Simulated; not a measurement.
# Cl8SbI3, a composed functional: a self-consistent calculation at fixed positions

Program: an electronic-structure code (development build), plane waves with its own PAW datasets. The cell is a known structure type with other elements put in, then strained and with its atoms displaced. It was generated, and needn't be a real material.

## Input

Lengths are in Å, energies in eV and positions fractional. Keys for the starting density, mixing and convergence are left out.

```yaml
crystal:
  lattice:
    - [7.024325, -0.008072, -0.080497]
    - [1.088388, 7.234947, 0.020551]
    - [0.844813, 0.165405, 7.569566]
  atoms:
    - { symbol: Cl, position: [0.722806, 0.705496, 0.431476] }
    - { symbol: Cl, position: [0.303478, 0.288103, 0.553947] }
    - { symbol: Cl, position: [0.85458, 0.210609, 0.502751] }
    - { symbol: Cl, position: [0.184379, 0.755313, 0.511946] }
    - { symbol: Cl, position: [0.493906, 0.228915, 0.90177] }
    - { symbol: Cl, position: [0.509333, 0.745428, 0.093005] }
    - { symbol: Sb, position: [0.997328, 0.496219, 0.505716] }
    - { symbol: I, position: [0.654781, 0.223407, 0.178694] }
    - { symbol: I, position: [0.347086, 0.761691, 0.822994] }
    - { symbol: I, position: [0.018958, 0.99079, 0.983258] }
    - { symbol: Cl, position: [0.106733, 0.44759, 0.215291] }
    - { symbol: Cl, position: [0.903337, 0.528338, 0.800625] }
kpoints:
  mp_grid: { grid: [3, 3, 3], shift: [0.5, 0.0, 0.5] }
magnetization:
  spin_polarized: false
scf:
  occupations: { method: fermi_dirac }
  lower_state_search: "off"
hamiltonian:
  pseudopotentials: { kind: paw }
  xc: { exchange: r2scan, correlation: pbesol }
basis:
  ecutwfc: 500
```

## Result

- Free energy: -37819.8173 eV per cell, -3151.6514 eV per atom (its zero depends on the PAW datasets)
- Energy extrapolated to zero smearing: -37819.8172 eV per cell
- Valence electrons: 122
- k-points at the start of the run: 14
- Spin: not polarised

Electrons near each atom are the smooth valence density's integral over a sphere (radii in Å: Cl 1.28, Sb 1.40, I 1.40). The spheres may overlap, only waves up to 11 Å⁻¹ are summed, and the values aren't ionic charges.

| Atom | Electrons |
|---|---|
| Cl 1 | 6.23 |
| Cl 2 | 6.21 |
| Cl 3 | 6.21 |
| Cl 4 | 6.23 |
| Cl 5 | 6.11 |
| Cl 6 | 6.15 |
| Sb 7 | 13.14 |
| I 8 | 14.87 |
| I 9 | 14.90 |
| I 10 | 14.94 |
| Cl 11 | 6.28 |
| Cl 12 | 6.27 |

Long-wave Fourier components of the smooth valence density, as its integral over the cell times exp(-iG·r), in electrons:

| h k l | d, Å | Re | Im |
|---|---|---|---|
| 0 0 1 | 7.578 | 4.97 | 2.02 |
| 0 1 0 | 7.234 | -7.11 | -0.11 |
| 1 0 0 | 6.917 | 11.7 | -2.19 |
| 1 1 0 | 5.404 | 11.8 | -0.51 |
| 1 0 1 | 5.368 | 3.95 | 0.90 |
| 0 1 1 | 5.303 | 8.64 | 2.08 |
| 0 1 -1 | 5.165 | 43.0 | 0.91 |
| 1 0 -1 | 4.884 | -32.6 | -2.56 |
| 1 -1 0 | 4.673 | -25.4 | 0.42 |
| 1 1 1 | 4.609 | 39.9 | 1.37 |
| 1 1 -1 | 4.217 | 16.1 | -3.17 |
| 1 -1 1 | 4.064 | 12.2 | -2.99 |
| 1 -1 -1 | 3.897 | 7.48 | -2.15 |
| 0 0 2 | 3.789 | 18.0 | 2.49 |

This state isn't known to be the ground state.
